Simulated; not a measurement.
# Ga3Nb, r2SCAN: a self-consistent calculation at fixed positions

Program: an electronic-structure code (development build), plane waves with its own PAW datasets. The cell is a crystal's, with a point defect. It was generated, and needn't be a real material.

## Input

Lengths are in Å, energies in eV and positions fractional. Keys for the starting density, mixing and convergence are left out.

```yaml
crystal:
  lattice:
    - [-5.9e-05, 3.920348, 0.002845]
    - [3.919266, -5.9e-05, 0.000533]
    - [1.958992, 1.956882, -4.485908]
  atoms:
    - { symbol: Ga, position: [0.007733, 0.005765, 0.992822] }
    - { symbol: Ga, position: [0.757028, 0.278238, 0.48671] }
    - { symbol: Ga, position: [0.207467, 0.732956, 0.504201] }
    - { symbol: Nb, position: [0.430725, 0.521011, 0.00896] }
kpoints:
  mp_grid: { grid: [5, 5, 4], shift: [0.0, 0.0, 0.5] }
magnetization:
  spin_polarized: false
scf:
  occupations: { method: fermi_dirac }
  lower_state_search: "off"
hamiltonian:
  pseudopotentials: { kind: paw }
  xc: r2scan
basis:
  ecutwfc: 500
```

## Result

- Free energy: -15935.2251 eV per cell, -3983.8063 eV per atom (its zero depends on the PAW datasets)
- Energy extrapolated to zero smearing: -15935.2109 eV per cell
- Valence electrons: 52
- k-points at the start of the run: 50
- Spin: not polarised

Electrons near each atom are the smooth valence density's integral over a sphere (radii in Å: Ga 1.40, Nb 1.40). The spheres may overlap, only waves up to 11 Å⁻¹ are summed, and the values aren't ionic charges.

| Atom | Electrons |
|---|---|
| Ga 1 | 12.13 |
| Ga 2 | 12.06 |
| Ga 3 | 12.07 |
| Nb 4 | 11.29 |

Long-wave Fourier components of the smooth valence density, as the integral over the cell of the density times exp(-iG·r), in electrons:

| h k l | d, Å | Re | Im |
|---|---|---|---|
| 0 0 1 | 4.488 | -1.34 | -0.67 |
| 1 0 0 | 3.595 | 5.65 | -3.62 |
| 0 1 0 | 3.592 | -0.94 | 0.83 |
| 0 1 1 | 3.591 | 3.70 | 1.62 |
| 1 0 1 | 3.591 | 0.42 | -3.36 |
| 1 -1 0 | 2.772 | -3.37 | 0.70 |
| 1 1 1 | 2.772 | -2.13 | -0.58 |
| 1 0 -1 | 2.380 | 0.28 | -3.34 |
| 0 1 -1 | 2.378 | 6.10 | -0.47 |
| 0 1 2 | 2.378 | 2.65 | 1.61 |
| 1 0 2 | 2.377 | 3.99 | -1.11 |
| 1 1 0 | 2.359 | 27.3 | 1.93 |
| 1 -1 -1 | 2.359 | 27.2 | 4.21 |
| 1 -1 1 | 2.357 | 27.4 | 5.34 |

This state isn't known to be the ground state.
